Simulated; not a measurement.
# W2Sr4O12Co2, PBE +U: a self-consistent calculation at fixed positions

Program: an electronic-structure code (development build), plane waves with its own PAW datasets. The cell matches entry 1541622 of the Crystallography Open Database, at 0.986 times its volume per atom.

## Input

Lengths are in Å, energies in eV and positions fractional. Keys for the starting density, mixing and convergence are left out.

```yaml
crystal:
  lattice:
    - [3.93284395, 3.93284395, 7.8656879]
    - [-3.93284395, 3.93284395, 0.0]
    - [3.93284395, 3.93284395, 0.0]
  atoms:
    - { symbol: W, position: [0.0, 0.0, 0.0], spin: 1.0 }
    - { symbol: W, position: [0.5, 0.5, 0.0], spin: 1.0 }
    - { symbol: Sr, position: [0.25, 0.0, 0.25] }
    - { symbol: Sr, position: [0.75, 0.5, 0.25] }
    - { symbol: Sr, position: [0.25, 0.5, 0.75] }
    - { symbol: Sr, position: [0.75, 0.0, 0.75] }
    - { symbol: O, position: [0.0, 0.75, 0.25] }
    - { symbol: O, position: [0.5, 0.25, 0.25] }
    - { symbol: O, position: [0.0, 0.25, 0.25] }
    - { symbol: O, position: [0.5, 0.75, 0.25] }
    - { symbol: O, position: [0.0, 0.25, 0.75] }
    - { symbol: O, position: [0.5, 0.75, 0.75] }
    - { symbol: O, position: [0.0, 0.75, 0.75] }
    - { symbol: O, position: [0.5, 0.25, 0.75] }
    - { symbol: O, position: [0.25, 0.0, 0.75] }
    - { symbol: O, position: [0.75, 0.5, 0.75] }
    - { symbol: O, position: [0.25, 0.5, 0.25] }
    - { symbol: O, position: [0.75, 0.0, 0.25] }
    - { symbol: Co, position: [0.0, 0.5, 0.5], spin: 3.0 }
    - { symbol: Co, position: [0.5, 0.0, 0.5], spin: 3.0 }
kpoints:
  mp_grid: { grid: [3, 3, 4], shift: [0.0, 0.0, 0.0] }
magnetization:
  spin_polarized: true
scf:
  occupations: { method: fermi_dirac }
hamiltonian:
  pseudopotentials: { kind: paw }
  xc: pbe
  hubbard:
    projectors: atomic
    sites: [{ species: Co, l: d, u: 7.65, j: 0.7 }]
total_charge: -1
basis:
  ecutwfc: 420
```

## Result

- Free energy: -52006.6254 eV per cell, -2600.3313 eV per atom (its zero depends on the PAW datasets)
- Energy extrapolated to zero smearing: -52006.5317 eV per cell
- Valence electrons: 175
- k-points at the start of the run: 19 (the crystal's symmetry wasn't imposed)
- Spin: collinear
- Total spin moment of the cell: about 5.2 μB

Electrons near each atom are the smooth valence density's integral over a sphere (radii in Å: W 1.40, Sr 1.40, O 0.95, Co 1.39). The spheres may overlap, only waves up to 11 Å⁻¹ are summed, and the values aren't ionic charges. The spin moments are the program's own, from other spheres that don't overlap.

| Atom | Electrons | Spin moment, μB |
|---|---|---|
| W 1 | 13.27 | -0.13 |
| W 2 | 13.27 | -0.13 |
| Sr 3 | 8.06 | 0.00 |
| Sr 4 | 8.06 | 0.00 |
| Sr 5 | 8.06 | 0.00 |
| Sr 6 | 8.06 | 0.00 |
| O 7 | 5.77 | 0.02 |
| O 8 | 5.77 | 0.02 |
| O 9 | 5.77 | 0.02 |
| O 10 | 5.77 | 0.02 |
| O 11 | 5.77 | 0.02 |
| O 12 | 5.77 | 0.02 |
| O 13 | 5.77 | 0.02 |
| O 14 | 5.77 | 0.02 |
| O 15 | 5.77 | 0.02 |
| O 16 | 5.77 | 0.02 |
| O 17 | 5.77 | 0.02 |
| O 18 | 5.77 | 0.02 |
| Co 19 | 17.29 | 2.54 |
| Co 20 | 17.29 | 2.54 |

Long-wave Fourier components of the smooth valence density, as its integral over the cell times exp(-iG·r), in electrons:

| h k l | d, Å | Re | Im |
|---|---|---|---|
| 0 0 1 | 4.541 | -8.94 | 0.00 |
| 2 0 1 | 4.541 | -8.94 | 0.00 |
| 1 1 0 | 4.541 | -8.98 | 0.00 |
| 1 -1 0 | 4.541 | -8.94 | 0.00 |
| 1 1 1 | 3.933 | 42.5 | 0.00 |
| 1 -1 1 | 3.933 | 42.5 | 0.00 |
| 2 0 0 | 3.933 | 42.5 | 0.00 |
| 2 0 2 | 2.781 | 36.7 | 0.00 |
| 0 2 0 | 2.781 | 36.7 | 0.00 |
| 1 1 -1 | 2.781 | 36.7 | 0.00 |
| 3 1 1 | 2.781 | 36.7 | 0.00 |
| 3 -1 1 | 2.781 | 36.7 | 0.00 |
| 1 -1 -1 | 2.781 | 36.7 | 0.00 |
| 1 1 2 | 2.372 | -11.2 | 0.00 |

This state isn't known to be the ground state.
